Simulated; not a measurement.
# Sn4Sb4, a composed functional: a self-consistent calculation at fixed positions

Program: an electronic-structure code (development build), plane waves with its own PAW datasets. The cell is strained, with displaced atoms. It was generated, and needn't be a real material.

## Input

Lengths are in Å, energies in eV and positions fractional. Keys for the starting density, mixing and convergence are left out.

```yaml
crystal:
  lattice:
    - [-3.119423, 0.011395, 3.063045]
    - [3.107635, -6.094911, 3.028468]
    - [3.02243, 6.032496, 2.988842]
  atoms:
    - { symbol: Sn, position: [0.985793, 0.999634, 0.012636] }
    - { symbol: Sn, position: [0.01545, 0.513015, 0.51664] }
    - { symbol: Sn, position: [0.496712, 0.018841, 0.478985] }
    - { symbol: Sn, position: [0.521542, 0.467258, 0.99867] }
    - { symbol: Sb, position: [0.021276, 0.25336, 0.778747] }
    - { symbol: Sb, position: [0.002786, 0.775418, 0.253725] }
    - { symbol: Sb, position: [0.515892, 0.230424, 0.232388] }
    - { symbol: Sb, position: [0.534964, 0.748292, 0.749569] }
kpoints:
  mp_grid: { grid: [4, 3, 3], shift: [0.5, 0.5, 0.5] }
magnetization:
  spin_polarized: false
scf:
  occupations: { method: gaussian, width: 0.0217 }
  lower_state_search: "off"
hamiltonian:
  pseudopotentials: { kind: paw }
  xc:
    exchange: { pbe: { weight: 1.0, kappa: 1.022, mu: 0.2343 } }
    correlation: lda
basis:
  ecutwfc: 420
```

## Result

- Free energy: -50626.3990 eV per cell, -6328.2999 eV per atom (its zero depends on the PAW datasets)
- Energy extrapolated to zero smearing: -50626.3989 eV per cell
- Valence electrons: 116
- k-points at the start of the run: 18
- Spin: not polarised

Electrons near each atom are the smooth valence density's integral over a sphere (radii in Å: Sn 1.40, Sb 1.40). The spheres may overlap, only waves up to 11 Å⁻¹ are summed, and the values aren't ionic charges.

| Atom | Electrons |
|---|---|
| Sn 1 | 12.31 |
| Sn 2 | 12.18 |
| Sn 3 | 12.25 |
| Sn 4 | 12.26 |
| Sb 5 | 13.19 |
| Sb 6 | 13.16 |
| Sb 7 | 13.24 |
| Sb 8 | 13.14 |

Long-wave Fourier components of the smooth valence density, as its integral over the cell times exp(-iG·r), in electrons:

| h k l | d, Å | Re | Im |
|---|---|---|---|
| 0 1 0 | 7.057 | 3.56 | -2.99 |
| 0 0 1 | 6.961 | 3.65 | -1.33 |
| 0 1 -1 | 6.063 | 0.84 | 1.82 |
| 1 0 0 | 4.371 | 0.23 | 3.03 |
| 0 1 1 | 4.294 | -0.09 | -12.2 |
| 1 -1 0 | 3.746 | 2.26 | -3.51 |
| 1 0 -1 | 3.722 | 0.47 | 1.84 |
| 1 1 0 | 3.686 | -2.02 | 4.31 |
| 1 0 1 | 3.682 | 0.60 | 4.38 |
| 0 2 -1 | 3.678 | -3.37 | 8.90 |
| 0 1 -2 | 3.637 | -4.06 | -5.52 |
| 1 -1 1 | 3.554 | -3.37 | 3.54 |
| 1 1 -1 | 3.537 | -3.33 | 3.63 |
| 0 2 0 | 3.528 | -3.60 | 0.98 |

This state isn't known to be the ground state.
